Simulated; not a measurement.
# SmPd3, PBE +U: a self-consistent calculation at fixed positions

Program: an electronic-structure code (development build), plane waves with its own PAW datasets. The cell matches entry 1538047 of the Crystallography Open Database, at 1.004 times its volume per atom.

## Input

Lengths are in Å, energies in eV and positions fractional. Keys for the starting density, mixing and convergence are left out.

```yaml
crystal:
  lattice:
    - [4.11241766, 0.0, 0.0]
    - [0.0, 4.11241766, 0.0]
    - [0.0, 0.0, 4.11241766]
  atoms:
    - { symbol: Sm, position: [0.0, 0.0, 0.0], spin: 5.0 }
    - { symbol: Pd, position: [0.0, 0.5, 0.5], spin: 1.0 }
    - { symbol: Pd, position: [0.5, 0.0, 0.5], spin: 1.0 }
    - { symbol: Pd, position: [0.5, 0.5, 0.0], spin: 1.0 }
kpoints:
  mp_grid: { grid: [5, 5, 5], shift: [0.0, 0.0, 0.0] }
magnetization:
  spin_polarized: true
scf:
  occupations: { method: tetrahedron }
hamiltonian:
  pseudopotentials: { kind: paw }
  xc: pbe
  hubbard:
    projectors: all-electron-ortho-atomic
    sites:
      - { species: Pd, l: d, u_eff: 2.17 }
      - { species: Sm, l: f, u_eff: 5.43 }
basis:
  ecutwfc: 420
```

## Result

- Free energy: -29162.9766 eV per cell, -7290.7441 eV per atom (its zero depends on the PAW datasets)
- Valence electrons: 70
- k-points at the start of the run: 63 (the crystal's symmetry wasn't imposed)
- Spin: collinear
- Total spin moment of the cell: about 5.3 μB

Electrons near each atom are the smooth valence density's integral over a sphere (radii in Å: Sm 1.40, Pd 1.40). The spheres may overlap, only waves up to 11 Å⁻¹ are summed, and the values aren't ionic charges. The spin moments are the program's own, from other spheres that don't overlap.

| Atom | Electrons | Spin moment, μB |
|---|---|---|
| Sm 1 | 13.75 | 5.07 |
| Pd 2 | 17.39 | 0.00 |
| Pd 3 | 17.39 | -0.01 |
| Pd 4 | 17.39 | 0.00 |

Long-wave Fourier components of the smooth valence density, as its integral over the cell times exp(-iG·r), in electrons:

| h k l | d, Å | Re | Im |
|---|---|---|---|
| 0 0 1 | 4.112 | -3.19 | 0.00 |
| 0 1 0 | 4.112 | -3.19 | 0.00 |
| 1 0 0 | 4.112 | -3.19 | 0.00 |
| 0 1 1 | 2.908 | -3.07 | 0.00 |
| 0 1 -1 | 2.908 | -3.07 | 0.00 |
| 1 0 1 | 2.908 | -3.08 | 0.00 |
| 1 0 -1 | 2.908 | -3.09 | 0.00 |
| 1 1 0 | 2.908 | -3.07 | 0.00 |
| 1 -1 0 | 2.908 | -3.07 | 0.00 |
| 1 1 1 | 2.374 | 34.4 | 0.00 |
| 1 1 -1 | 2.374 | 34.4 | 0.00 |
| 1 -1 1 | 2.374 | 34.4 | 0.00 |
| 1 -1 -1 | 2.374 | 34.4 | 0.00 |
| 0 0 2 | 2.056 | 28.4 | 0.00 |

This state isn't known to be the ground state. An open f shell has many self-consistent states, and a run often ends in a higher one.
